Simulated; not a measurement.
# Mn2VGa, PBE with spin-orbit coupling: a self-consistent calculation at fixed positions

Program: an electronic-structure code (development build), plane waves with its own PAW datasets. The cell is a known structure type with other elements put in, at an estimated volume, with no exact symmetry. It was generated, and needn't be a real material.

## Input

Lengths are in Å, energies in eV and positions fractional. Keys for the starting density, mixing and convergence are left out.

```yaml
crystal:
  lattice:
    - [0.040771, 3.047461, 3.009123]
    - [3.126334, 0.029019, 3.020876]
    - [3.158818, 3.091698, -0.003465]
  atoms:
    - { symbol: Mn, position: [0.242799, 0.192529, 0.282523], spin: 3.5, spin_axis: [0.26106, -0.80861, -0.52725] }
    - { symbol: Mn, position: [0.763819, 0.780294, 0.77803], spin: 3.5, spin_axis: [0.05936, -0.65476, 0.7535] }
    - { symbol: V, position: [0.53842, 0.467658, 0.464446] }
    - { symbol: Ga, position: [0.012094, 0.962768, 0.027192] }
kpoints:
  mp_grid: { grid: [5, 5, 5], shift: [0.0, 0.5, 0.5] }
magnetization:
  noncollinear: true
  spin_orbit: true
scf:
  occupations: { method: fermi_dirac }
hamiltonian:
  pseudopotentials: { kind: paw_fr }
  xc: pbe
basis:
  ecutwfc: 420
```

## Result

The moments were held by a constraint that the input above leaves out: spin_locking {"lock_directions": true}.

- Free energy: -14493.5058 eV per cell, -3623.3764 eV per atom (its zero depends on the PAW datasets)
- Energy extrapolated to zero smearing: -14493.4481 eV per cell
- Valence electrons: 56
- k-points at the start of the run: 125
- Spin: spinor wavefunctions
- Total spin moment of the cell: about (0.5, -2.2, 0.3) μB

Electrons near each atom are the smooth valence density's integral over a sphere (radii in Å: Mn 1.40, V 1.40, Ga 1.40). The spheres may overlap, only waves up to 11 Å⁻¹ are summed, and the values aren't ionic charges. The spin moments are the program's own, under a smooth weight round each atom that overlaps its neighbours', so an atom can show some of a neighbour's spin and they needn't add up to the total.

| Atom | Electrons | Spin moment (x, y, z), μB |
|---|---|---|
| Mn 1 | 14.56 | 0.61, -1.87, -1.25 |
| Mn 2 | 14.61 | 0.13, -1.47, 1.73 |
| V 3 | 12.26 | -0.25, 1.14, -0.14 |
| Ga 4 | 12.30 | 0.00, -0.01, 0.01 |

Long-wave Fourier components of the smooth valence density, as the integral over the cell of the density times exp(-iG·r), in electrons:

| h k l | d, Å | Re | Im |
|---|---|---|---|
| 0 0 1 | 3.568 | 0.35 | -3.73 |
| 1 1 1 | 3.562 | -6.64 | -0.94 |
| 0 1 0 | 3.519 | 6.75 | 0.94 |
| 1 0 0 | 3.501 | 2.36 | 1.46 |
| 0 1 1 | 3.122 | -3.41 | 6.37 |
| 1 0 1 | 3.054 | -3.20 | 2.03 |
| 1 1 0 | 3.017 | -2.23 | -0.17 |
| 1 1 2 | 2.209 | 28.0 | -3.70 |
| 1 2 1 | 2.172 | 26.2 | 3.42 |
| 1 0 -1 | 2.166 | 28.7 | 0.64 |
| 1 -1 0 | 2.158 | 28.1 | -6.54 |
| 0 1 -1 | 2.152 | 27.6 | 6.94 |
| 2 1 1 | 2.141 | 27.9 | -3.15 |
| 1 2 2 | 1.885 | 9.85 | -4.53 |
